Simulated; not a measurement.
# Cu2La2Se2O, PBE: a self-consistent calculation at fixed positions

Program: an electronic-structure code (development build), plane waves with its own PAW datasets. The cell is a crystal's, with a point defect. It was generated, and needn't be a real material.

## Input

Lengths are in Å, energies in eV and positions fractional. Keys for the starting density, mixing and convergence are left out.

```yaml
crystal:
  lattice:
    - [4.129908, -0.028711, 0.095168]
    - [-0.028711, 4.18554, 0.04653]
    - [0.205856, 0.100648, 9.002615]
  atoms:
    - { symbol: Cu, position: [0.218059, 0.758885, 0.522197] }
    - { symbol: Cu, position: [0.751542, 0.221657, 0.510039] }
    - { symbol: La, position: [0.288931, 0.30883, 0.147808] }
    - { symbol: La, position: [0.780434, 0.743304, 0.864162] }
    - { symbol: Se, position: [0.230809, 0.210627, 0.623699] }
    - { symbol: Se, position: [0.784727, 0.782679, 0.340117] }
    - { symbol: O, position: [0.237279, 0.746848, 0.005928] }
kpoints:
  mp_grid: { grid: [4, 4, 2], shift: [0.5, 0.0, 0.5] }
magnetization:
  spin_polarized: false
scf:
  occupations: { method: fermi_dirac }
  lower_state_search: "off"
hamiltonian:
  pseudopotentials: { kind: paw }
  xc: pbe
basis:
  ecutwfc: 420
```

## Result

- Free energy: -37262.0631 eV per cell, -5323.1519 eV per atom (its zero depends on the PAW datasets)
- Energy extrapolated to zero smearing: -37262.0300 eV per cell
- Valence electrons: 98
- k-points at the start of the run: 16
- Spin: not polarised

Electrons near each atom are the smooth valence density's integral over a sphere (radii in Å: Cu 1.40, La 1.40, Se 1.40, O 0.95). The spheres may overlap, only waves up to 11 Å⁻¹ are summed, and the values aren't ionic charges.

| Atom | Electrons |
|---|---|
| Cu 1 | 18.82 |
| Cu 2 | 18.74 |
| La 3 | 8.21 |
| La 4 | 8.18 |
| Se 5 | 15.47 |
| Se 6 | 15.10 |
| O 7 | 5.68 |

Long-wave Fourier components of the smooth valence density, as its integral over the cell times exp(-iG·r), in electrons:

| h k l | d, Å | Re | Im |
|---|---|---|---|
| 0 0 1 | 8.994 | -37.6 | 0.83 |
| 0 0 2 | 4.497 | 29.9 | -8.15 |
| 0 1 0 | 4.184 | 7.03 | 5.86 |
| 1 0 0 | 4.126 | 7.95 | -4.80 |
| 0 1 1 | 3.827 | 0.62 | 9.22 |
| 1 0 1 | 3.818 | 5.96 | -1.64 |
| 0 1 -1 | 3.761 | -18.1 | 5.61 |
| 1 0 -1 | 3.687 | -16.9 | -3.76 |
| 1 0 2 | 3.113 | -29.0 | -6.20 |
| 0 1 2 | 3.099 | -23.2 | 0.11 |
| 0 1 -2 | 3.029 | 28.2 | -0.06 |
| 0 0 3 | 2.998 | -11.8 | 15.6 |
| 1 0 -2 | 2.973 | 32.7 | -9.35 |
| 1 -1 0 | 2.960 | -3.66 | -3.18 |

This state isn't known to be the ground state.
